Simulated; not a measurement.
# Cl2O2Sc2, PBE: a self-consistent calculation at fixed positions

Program: an electronic-structure code (development build), plane waves with its own PAW datasets. The cell is a known structure type with other elements put in, then strained and with its atoms displaced. It was generated, and needn't be a real material.

## Input

Lengths are in Å, energies in eV and positions fractional. Keys for the starting density, mixing and convergence are left out.

```yaml
crystal:
  lattice:
    - [3.496796, 0.045498, 0.032891]
    - [0.050673, 4.040718, -0.032821]
    - [0.080594, -0.07221, 8.685734]
  atoms:
    - { symbol: Cl, position: [0.2446, 0.270939, 0.176265] }
    - { symbol: Cl, position: [0.772079, 0.710285, 0.817222] }
    - { symbol: O, position: [0.689937, 0.73955, 0.461224] }
    - { symbol: O, position: [0.236149, 0.261786, 0.543054] }
    - { symbol: Sc, position: [0.754707, 0.253244, 0.377707] }
    - { symbol: Sc, position: [0.185273, 0.6979, 0.60446] }
kpoints:
  mp_grid: { grid: [5, 5, 2], shift: [0.5, 0.0, 0.5] }
magnetization:
  spin_polarized: false
scf:
  occupations: { method: fermi_dirac }
  lower_state_search: "off"
hamiltonian:
  pseudopotentials: { kind: paw }
  xc: pbe
basis:
  ecutwfc: 420
```

## Result

- Free energy: -7577.5657 eV per cell, -1262.9276 eV per atom (its zero depends on the PAW datasets)
- Energy extrapolated to zero smearing: -7577.5657 eV per cell
- Valence electrons: 48
- k-points at the start of the run: 25
- Spin: not polarised

Electrons near each atom are the smooth valence density's integral over a sphere (radii in Å: Cl 1.28, O 0.95, Sc 1.40). The spheres may overlap, only waves up to 11 Å⁻¹ are summed, and the values aren't ionic charges.

| Atom | Electrons |
|---|---|
| Cl 1 | 6.25 |
| Cl 2 | 6.26 |
| O 3 | 5.72 |
| O 4 | 5.75 |
| Sc 5 | 9.70 |
| Sc 6 | 10.18 |

Long-wave Fourier components of the smooth valence density, as its integral over the cell times exp(-iG·r), in electrons:

| h k l | d, Å | Re | Im |
|---|---|---|---|
| 0 0 1 | 8.684 | -20.8 | -0.50 |
| 0 0 2 | 4.342 | 5.20 | -0.23 |
| 0 1 0 | 4.039 | -5.23 | -0.46 |
| 0 1 -1 | 3.686 | 16.6 | 1.34 |
| 0 1 1 | 3.639 | -12.5 | -2.28 |
| 1 0 0 | 3.495 | 2.38 | 0.18 |
| 1 0 1 | 3.264 | 2.89 | 2.65 |
| 1 0 -1 | 3.221 | -4.22 | -2.21 |
| 0 1 -2 | 2.982 | -2.60 | -0.29 |
| 0 1 2 | 2.933 | 2.15 | 2.83 |
| 0 0 3 | 2.895 | -6.39 | 0.98 |
| 1 0 2 | 2.748 | -20.6 | -4.27 |
| 1 0 -2 | 2.698 | 18.5 | 1.29 |
| 1 1 0 | 2.678 | -3.93 | 1.67 |

This state isn't known to be the ground state.
